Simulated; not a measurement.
# Mn2O10As2, a composed functional: a self-consistent calculation at fixed positions

Program: an electronic-structure code (development build), plane waves with its own PAW datasets. The cell is a known structure type with other elements put in, at an estimated volume. It was generated, and needn't be a real material.

## Input

Lengths are in Å, energies in eV and positions fractional. Keys for the starting density, mixing and convergence are left out.

```yaml
crystal:
  lattice:
    - [6.5137688, 0.0, 0.0]
    - [0.0, 6.5137688, 0.0]
    - [0.0, 0.0, 4.18820785]
  atoms:
    - { symbol: Mn, position: [0.25, 0.25, 0.7816] }
    - { symbol: Mn, position: [0.75, 0.75, 0.2184] }
    - { symbol: O, position: [0.25, 0.25, 0.2058] }
    - { symbol: O, position: [0.75, 0.75, 0.7942] }
    - { symbol: As, position: [0.25, 0.75, 0.5] }
    - { symbol: As, position: [0.75, 0.25, 0.5] }
    - { symbol: O, position: [0.7582, 0.4445, 0.2866] }
    - { symbol: O, position: [0.0555, 0.7582, 0.2866] }
    - { symbol: O, position: [0.7418, 0.0555, 0.2866] }
    - { symbol: O, position: [0.4445, 0.7418, 0.2866] }
    - { symbol: O, position: [0.2418, 0.5555, 0.7134] }
    - { symbol: O, position: [0.9445, 0.2418, 0.7134] }
    - { symbol: O, position: [0.2582, 0.9445, 0.7134] }
    - { symbol: O, position: [0.5555, 0.2582, 0.7134] }
kpoints:
  mp_grid: { grid: [3, 3, 4], shift: [0.5, 0.5, 0.0] }
magnetization:
  spin_polarized: false
scf:
  occupations: { method: fermi_dirac }
  lower_state_search: "off"
hamiltonian:
  pseudopotentials: { kind: paw }
  xc:
    exchange: { pbe: { weight: 1.0, kappa: 1.263, mu: 0.1569 } }
    correlation: pbesol
basis:
  ecutwfc: 420
```

## Result

- Free energy: -23059.3091 eV per cell, -1647.0935 eV per atom (its zero depends on the PAW datasets)
- Energy extrapolated to zero smearing: -23059.0553 eV per cell
- Valence electrons: 120
- k-points at the start of the run: 9
- Spin: not polarised

Electrons near each atom are the smooth valence density's integral over a sphere (radii in Å: Mn 1.40, O 0.95, As 1.40). The spheres may overlap, only waves up to 11 Å⁻¹ are summed, and the values aren't ionic charges.

| Atom | Electrons |
|---|---|
| Mn 1 | 14.90 |
| Mn 2 | 14.90 |
| O 3 | 5.42 |
| O 4 | 5.42 |
| As 5 | 19.16 |
| As 6 | 19.16 |
| O 7 | 5.91 |
| O 8 | 5.91 |
| O 9 | 5.91 |
| O 10 | 5.91 |
| O 11 | 5.91 |
| O 12 | 5.91 |
| O 13 | 5.91 |
| O 14 | 5.91 |

Long-wave Fourier components of the smooth valence density, as its integral over the cell times exp(-iG·r), in electrons:

| h k l | d, Å | Re | Im |
|---|---|---|---|
| 1 1 0 | 4.606 | 3.64 | 0.00 |
| 1 -1 0 | 4.606 | -3.64 | 0.00 |
| 0 0 1 | 4.188 | -25.0 | 0.00 |
| 0 1 1 | 3.523 | 24.9 | 0.00 |
| 0 1 -1 | 3.523 | -24.9 | 0.00 |
| 1 0 1 | 3.523 | 24.9 | 0.00 |
| 1 0 -1 | 3.523 | -24.9 | 0.00 |
| 0 2 0 | 3.257 | -54.9 | 0.00 |
| 2 0 0 | 3.257 | -54.9 | 0.00 |
| 1 1 1 | 3.099 | -29.4 | 0.00 |
| 1 1 -1 | 3.099 | -29.4 | 0.00 |
| 1 -1 1 | 3.099 | 29.4 | 0.00 |
| 1 -1 -1 | 3.099 | 29.4 | 0.00 |
| 0 2 1 | 2.571 | 12.6 | 0.00 |

This state isn't known to be the ground state.
